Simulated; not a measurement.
# SrNb6Sn6, r2SCAN: a self-consistent calculation at fixed positions

Program: an electronic-structure code (development build), plane waves with its own PAW datasets. The cell is a known structure type with other elements put in, at an estimated volume. It was generated, and needn't be a real material.

## Input

Lengths are in Å, energies in eV and positions fractional. Keys for the starting density, mixing and convergence are left out.

```yaml
crystal:
  lattice:
    - [2.927812, 5.071116, 0.0]
    - [-2.927812, 5.071116, 0.0]
    - [0.0, 0.0, 9.675151]
  atoms:
    - { symbol: Sr, position: [0.0, 0.0, 0.5] }
    - { symbol: Nb, position: [0.5, 0.5, 0.25074] }
    - { symbol: Nb, position: [0.5, 0.0, 0.25074] }
    - { symbol: Nb, position: [0.0, 0.5, 0.25074] }
    - { symbol: Nb, position: [0.0, 0.5, 0.74926] }
    - { symbol: Nb, position: [0.5, 0.0, 0.74926] }
    - { symbol: Nb, position: [0.5, 0.5, 0.74926] }
    - { symbol: Sn, position: [0.0, 0.0, 0.17046] }
    - { symbol: Sn, position: [0.0, 0.0, 0.82954] }
    - { symbol: Sn, position: [0.6667, 0.6666, 0.0] }
    - { symbol: Sn, position: [0.3334, 0.3333, 0.0] }
    - { symbol: Sn, position: [0.6667, 0.6666, 0.5] }
    - { symbol: Sn, position: [0.3334, 0.3333, 0.5] }
kpoints:
  mp_grid: { grid: [4, 4, 2], shift: [0.0, 0.0, 0.0] }
magnetization:
  spin_polarized: false
scf:
  occupations: { method: gaussian, width: 0.0308 }
  lower_state_search: "off"
hamiltonian:
  pseudopotentials: { kind: paw }
  xc: r2scan
basis:
  ecutwfc: 500
```

## Result

- Free energy: -67172.0093 eV per cell, -5167.0776 eV per atom (its zero depends on the PAW datasets)
- Energy extrapolated to zero smearing: -67172.0067 eV per cell
- Valence electrons: 172
- k-points at the start of the run: 14
- Spin: not polarised

Electrons near each atom are the smooth valence density's integral over a sphere (radii in Å: Sr 1.40, Nb 1.40, Sn 1.40). The spheres may overlap, only waves up to 11 Å⁻¹ are summed, and the values aren't ionic charges.

| Atom | Electrons |
|---|---|
| Sr 1 | 8.14 |
| Nb 2 | 11.30 |
| Nb 3 | 11.30 |
| Nb 4 | 11.30 |
| Nb 5 | 11.30 |
| Nb 6 | 11.30 |
| Nb 7 | 11.30 |
| Sn 8 | 12.33 |
| Sn 9 | 12.33 |
| Sn 10 | 12.36 |
| Sn 11 | 12.36 |
| Sn 12 | 12.46 |
| Sn 13 | 12.46 |

Long-wave Fourier components of the smooth valence density, as its integral over the cell times exp(-iG·r), in electrons:

| h k l | d, Å | Re | Im |
|---|---|---|---|
| 0 0 1 | 9.675 | 3.13 | 0.00 |
| 1 0 0 | 5.071 | -12.9 | 0.01 |
| 0 1 0 | 5.071 | -12.9 | -0.01 |
| 1 1 0 | 5.071 | -12.9 | 0.00 |
| 0 0 2 | 4.838 | -20.2 | 0.00 |
| 1 0 1 | 4.492 | 3.61 | 0.00 |
| 1 0 -1 | 4.492 | 3.61 | 0.00 |
| 0 1 1 | 4.492 | 3.61 | 0.00 |
| 0 1 -1 | 4.492 | 3.61 | 0.00 |
| 1 1 1 | 4.492 | 3.61 | 0.00 |
| 1 1 -1 | 4.492 | 3.61 | 0.00 |
| 0 1 2 | 3.500 | -7.13 | -0.01 |
| 0 1 -2 | 3.500 | -7.13 | -0.01 |
| 1 0 2 | 3.500 | -7.13 | 0.01 |

This state isn't known to be the ground state.
